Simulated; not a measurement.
# S4In2Zn, a composed functional: a self-consistent calculation at fixed positions

Program: an electronic-structure code (development build), plane waves with its own PAW datasets. The cell is a known structure type with other elements put in, at an estimated volume. It was generated, and needn't be a real material.

## Input

Lengths are in Å, energies in eV and positions fractional. Keys for the starting density, mixing and convergence are left out.

```yaml
crystal:
  lattice:
    - [0.0, 5.461861, 0.0]
    - [5.461861, 0.0, 0.0]
    - [2.730931, 2.730931, -5.460905]
  atoms:
    - { symbol: S, position: [0.35, 0.39, 0.74] }
    - { symbol: S, position: [0.61, 0.09, 0.26] }
    - { symbol: S, position: [0.91, 0.87, 0.74] }
    - { symbol: S, position: [0.13, 0.65, 0.26] }
    - { symbol: In, position: [0.75, 0.25, 0.5] }
    - { symbol: Zn, position: [0.0, 0.0, 0.0] }
    - { symbol: In, position: [0.5, 0.5, 0.0] }
kpoints:
  mp_grid: { grid: [2, 2, 2], shift: [0, 0, 0] }
magnetization:
  spin_polarized: false
scf:
  occupations: { method: methfessel_paxton, width: 0.0508 }
hamiltonian:
  pseudopotentials: { kind: paw }
  xc:
    exchange: pbe
    correlation: pbe
    exx: { coeff: 0.338, omega: 0.299 }
basis:
  ecutwfc: 420
```

## Result

The hybrid ran on the mesh above. Its free energy and density were then corrected to a 4×4×4 mesh, by adding the change that a PBE run showed between the two meshes.

- Free energy: -18141.3046 eV per cell, -2591.6149 eV per atom (its zero depends on the PAW datasets)
- Valence electrons: 62
- k-points at the start of the run: 4
- Spin: not polarised

Electrons near each atom are the smooth valence density's integral over a sphere (radii in Å: S 1.32, In 1.40, Zn 1.40). The spheres may overlap, only waves up to 11 Å⁻¹ are summed, and the values aren't ionic charges.

| Atom | Electrons |
|---|---|
| S 1 | 5.40 |
| S 2 | 5.40 |
| S 3 | 5.40 |
| S 4 | 5.40 |
| In 5 | 11.53 |
| Zn 6 | 11.46 |
| In 7 | 11.53 |

Long-wave Fourier components of the smooth valence density, as the integral over the cell of the density times exp(-iG·r), in electrons:

| h k l | d, Å | Re | Im |
|---|---|---|---|
| 0 0 1 | 5.461 | 9.28 | 0.00 |
| 0 1 0 | 4.885 | 0.83 | -8.46 |
| 0 1 1 | 4.885 | 0.83 | 8.46 |
| 1 0 0 | 4.885 | 0.83 | 8.46 |
| 1 0 1 | 4.885 | 0.83 | -8.46 |
| 1 1 1 | 3.862 | 9.16 | 0.00 |
| 1 -1 0 | 3.862 | 9.16 | 0.00 |
| 1 1 0 | 3.153 | 24.4 | 11.4 |
| 1 -1 -1 | 3.153 | 24.4 | -11.4 |
| 1 1 2 | 3.153 | 24.4 | -11.4 |
| 1 -1 1 | 3.153 | 24.4 | 11.4 |
| 0 1 2 | 3.029 | 0.41 | -8.29 |
| 0 1 -1 | 3.029 | 0.41 | 8.29 |
| 1 0 2 | 3.029 | 0.41 | 8.29 |

This state isn't known to be the ground state.
